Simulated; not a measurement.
# Tb6C3B2Br3, PBE: a self-consistent calculation at fixed positions

Program: an electronic-structure code (development build), plane waves with its own PAW datasets. The cell is a known structure type with other elements put in, then strained and with its atoms displaced. It was generated, and needn't be a real material.

## Input

Lengths are in Å, energies in eV and positions fractional. Keys for the starting density, mixing and convergence are left out.

```yaml
crystal:
  lattice:
    - [8.297305, 0.197166, -0.110912]
    - [0.087764, 3.752077, -0.002086]
    - [-3.898978, -0.094901, 9.309711]
  atoms:
    - { symbol: Tb, position: [0.355602, 0.544201, 0.217371] }
    - { symbol: Tb, position: [0.613081, 0.449251, 0.777874] }
    - { symbol: Tb, position: [0.265096, 0.039228, 0.479844] }
    - { symbol: Tb, position: [0.715159, 0.994752, 0.528847] }
    - { symbol: C, position: [0.493078, 0.499818, 0.48972] }
    - { symbol: B, position: [0.076491, 0.989577, 0.057503] }
    - { symbol: B, position: [0.911583, 0.040907, 0.936922] }
    - { symbol: Br, position: [0.641739, 0.936109, 0.163063] }
    - { symbol: Br, position: [0.366729, 0.028022, 0.832392] }
    - { symbol: Br, position: [0.989647, 0.530802, 0.506016] }
    - { symbol: Tb, position: [0.973146, 0.459066, 0.188348] }
    - { symbol: Tb, position: [0.075446, 0.474022, 0.844293] }
    - { symbol: C, position: [0.143482, 0.965105, 0.23894] }
    - { symbol: C, position: [0.83311, 0.01517, 0.775702] }
kpoints:
  mp_grid: { grid: [3, 5, 2], shift: [0.0, 0.0, 0.0] }
magnetization:
  spin_polarized: false
scf:
  occupations: { method: fermi_dirac }
  lower_state_search: "off"
hamiltonian:
  pseudopotentials: { kind: paw }
  xc: pbe
basis:
  ecutwfc: 420
```

## Result

- Free energy: -69056.4004 eV per cell, -4932.6000 eV per atom (its zero depends on the PAW datasets)
- Energy extrapolated to zero smearing: -69054.0696 eV per cell
- Valence electrons: 153
- k-points at the start of the run: 16
- Spin: not polarised

Electrons near each atom are the smooth valence density's integral over a sphere (radii in Å: Tb 1.40, C 1.06, B 1.15, Br 1.40). The spheres may overlap, only waves up to 11 Å⁻¹ are summed, and the values aren't ionic charges.

| Atom | Electrons |
|---|---|
| Tb 1 | 16.95 |
| Tb 2 | 16.93 |
| Tb 3 | 17.00 |
| Tb 4 | 16.98 |
| C 5 | 3.53 |
| B 6 | 3.39 |
| B 7 | 3.63 |
| Br 8 | 6.11 |
| Br 9 | 6.17 |
| Br 10 | 6.18 |
| Tb 11 | 17.12 |
| Tb 12 | 16.92 |
| C 13 | 3.96 |
| C 14 | 3.96 |

Long-wave Fourier components of the smooth valence density, as its integral over the cell times exp(-iG·r), in electrons:

| h k l | d, Å | Re | Im |
|---|---|---|---|
| 0 0 1 | 9.257 | -9.49 | -0.58 |
| 1 0 0 | 7.605 | 6.55 | -6.72 |
| 1 0 -1 | 7.528 | 34.2 | 3.02 |
| 1 0 1 | 4.983 | -4.59 | -8.41 |
| 1 0 -2 | 4.918 | -10.2 | -0.25 |
| 0 0 2 | 4.628 | -15.4 | 1.58 |
| 2 0 -1 | 4.145 | 1.40 | -0.51 |
| 2 0 0 | 3.803 | -0.63 | -9.51 |
| 2 0 -2 | 3.764 | -34.1 | -1.79 |
| 0 1 0 | 3.749 | -15.2 | -7.38 |
| 0 1 -1 | 3.475 | -36.5 | -2.45 |
| 0 1 1 | 3.475 | -19.3 | 1.91 |
| 1 1 0 | 3.422 | -8.78 | 2.03 |
| 1 1 -1 | 3.415 | 2.19 | -1.67 |

This state isn't known to be the ground state.
